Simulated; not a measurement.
# NBrH3, a composed functional: a self-consistent calculation at fixed positions

Program: an electronic-structure code (development build), plane waves with its own PAW datasets. The cell is a crystal's, with a point defect. It was generated, and needn't be a real material.

## Input

Lengths are in Å, energies in eV and positions fractional. Keys for the starting density, mixing and convergence are left out.

```yaml
crystal:
  lattice:
    - [3.90864, -0.010688, 0.036548]
    - [-0.010688, 4.110881, -0.008518]
    - [0.036548, -0.008518, 3.976902]
  atoms:
    - { symbol: "N", position: [0.013957, 0.007771, 0.997775] }
    - { symbol: Br, position: [0.475823, 0.491731, 0.498505] }
    - { symbol: H, position: [0.126157, 0.172516, 0.140034] }
    - { symbol: H, position: [0.82545, 0.850176, 0.137443] }
    - { symbol: H, position: [0.859179, 0.119528, 0.844391] }
kpoints:
  mp_grid: { grid: [3, 3, 3], shift: [0, 0, 0] }
magnetization:
  spin_polarized: false
scf:
  occupations: { method: gaussian, width: 0.0106 }
hamiltonian:
  pseudopotentials: { kind: paw }
  xc:
    exchange: pbe
    correlation: pbe
    exx: [{ coeff: 0.342, omega: 0.649 }, { coeff: 0.081 }]
basis:
  ecutwfc: 420
```

## Result

The hybrid ran on the mesh above. Its free energy and density were then corrected to a 5×5×5 mesh, by adding the change that a PBE run showed between the two meshes.

- Free energy: -3216.4683 eV per cell, -643.2937 eV per atom (its zero depends on the PAW datasets)
- Valence electrons: 15
- k-points at the start of the run: 14
- Spin: not polarised

Electrons near each atom are the smooth valence density's integral over a sphere (radii in Å: N 1.02, Br 1.40, H 0.66). The spheres may overlap, only waves up to 11 Å⁻¹ are summed, and the values aren't ionic charges.

| Atom | Electrons |
|---|---|
| N 1 | 5.34 |
| Br 2 | 5.86 |
| H 3 | 1.01 |
| H 4 | 0.78 |
| H 5 | 1.03 |

Long-wave Fourier components of the smooth valence density, as its integral over the cell times exp(-iG·r), in electrons:

| h k l | d, Å | Re | Im |
|---|---|---|---|
| 0 1 0 | 4.111 | 1.05 | -0.92 |
| 0 0 1 | 3.976 | 1.15 | -0.42 |
| 1 0 0 | 3.908 | 1.15 | -0.38 |
| 0 1 -1 | 2.864 | 6.19 | -0.23 |
| 0 1 1 | 2.852 | 6.63 | -0.28 |
| 1 -1 0 | 2.840 | 6.78 | 0.85 |
| 1 1 0 | 2.825 | 5.84 | 0.08 |
| 1 0 1 | 2.813 | 6.00 | 0.26 |
| 1 0 -1 | 2.762 | 6.38 | 0.47 |
| 1 -1 1 | 2.329 | 1.52 | -0.47 |
| 1 1 1 | 2.314 | 1.31 | -0.02 |
| 1 -1 -1 | 2.293 | 1.80 | 0.77 |
| 1 1 -1 | 2.292 | 1.38 | -1.19 |
| 0 2 0 | 2.055 | 2.76 | -0.51 |

This state isn't known to be the ground state.
